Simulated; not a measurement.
# O4YClSb2, r2SCAN: a self-consistent calculation at fixed positions

Program: an electronic-structure code (development build), plane waves with its own PAW datasets. The cell is a known structure type with other elements put in, at an estimated volume. It was generated, and needn't be a real material.

## Input

Lengths are in Å, energies in eV and positions fractional. Keys for the starting density, mixing and convergence are left out.

```yaml
crystal:
  lattice:
    - [3.843958, 0.0, 0.0]
    - [0.0, 3.843958, 0.0]
    - [0.0, 0.0, 8.87267]
  atoms:
    - { symbol: O, position: [0.5, 0.0, 0.846] }
    - { symbol: O, position: [0.0, 0.5, 0.846] }
    - { symbol: O, position: [0.5, 0.0, 0.154] }
    - { symbol: O, position: [0.0, 0.5, 0.154] }
    - { symbol: "Y", position: [0.0, 0.0, 0.0] }
    - { symbol: Cl, position: [0.0, 0.0, 0.5] }
    - { symbol: Sb, position: [0.5, 0.5, 0.7193] }
    - { symbol: Sb, position: [0.5, 0.5, 0.2807] }
kpoints:
  mp_grid: { grid: [5, 5, 2], shift: [0.0, 0.0, 0.0] }
magnetization:
  spin_polarized: false
scf:
  occupations: { method: fermi_dirac }
  lower_state_search: "off"
hamiltonian:
  pseudopotentials: { kind: paw }
  xc: r2scan
basis:
  ecutwfc: 500
```

## Result

- Free energy: -20222.8019 eV per cell, -2527.8502 eV per atom (its zero depends on the PAW datasets)
- Energy extrapolated to zero smearing: -20222.8018 eV per cell
- Valence electrons: 72
- k-points at the start of the run: 12
- Spin: not polarised

Electrons near each atom are the smooth valence density's integral over a sphere (radii in Å: O 0.95, Y 1.40, Cl 1.28, Sb 1.40). The spheres may overlap, only waves up to 11 Å⁻¹ are summed, and the values aren't ionic charges.

| Atom | Electrons |
|---|---|
| O 1 | 5.72 |
| O 2 | 5.72 |
| O 3 | 5.72 |
| O 4 | 5.72 |
| Y 5 | 8.92 |
| Cl 6 | 6.19 |
| Sb 7 | 12.84 |
| Sb 8 | 12.84 |

Long-wave Fourier components of the smooth valence density, as the integral over the cell of the density times exp(-iG·r), in electrons:

| h k l | d, Å | Re | Im |
|---|---|---|---|
| 0 0 1 | 8.873 | 11.2 | 0.00 |
| 0 0 2 | 4.436 | -15.7 | 0.00 |
| 0 1 0 | 3.844 | -9.28 | 0.00 |
| 1 0 0 | 3.844 | -9.28 | 0.00 |
| 0 1 1 | 3.527 | 5.84 | 0.00 |
| 0 1 -1 | 3.527 | 5.84 | 0.00 |
| 1 0 1 | 3.527 | 5.84 | 0.00 |
| 1 0 -1 | 3.527 | 5.84 | 0.00 |
| 0 0 3 | 2.958 | -6.24 | 0.00 |
| 0 1 2 | 2.905 | 24.2 | 0.00 |
| 0 1 -2 | 2.905 | 24.2 | 0.00 |
| 1 0 2 | 2.905 | 24.2 | 0.00 |
| 1 0 -2 | 2.905 | 24.2 | 0.00 |
| 1 1 0 | 2.718 | 6.88 | 0.00 |

This state isn't known to be the ground state.
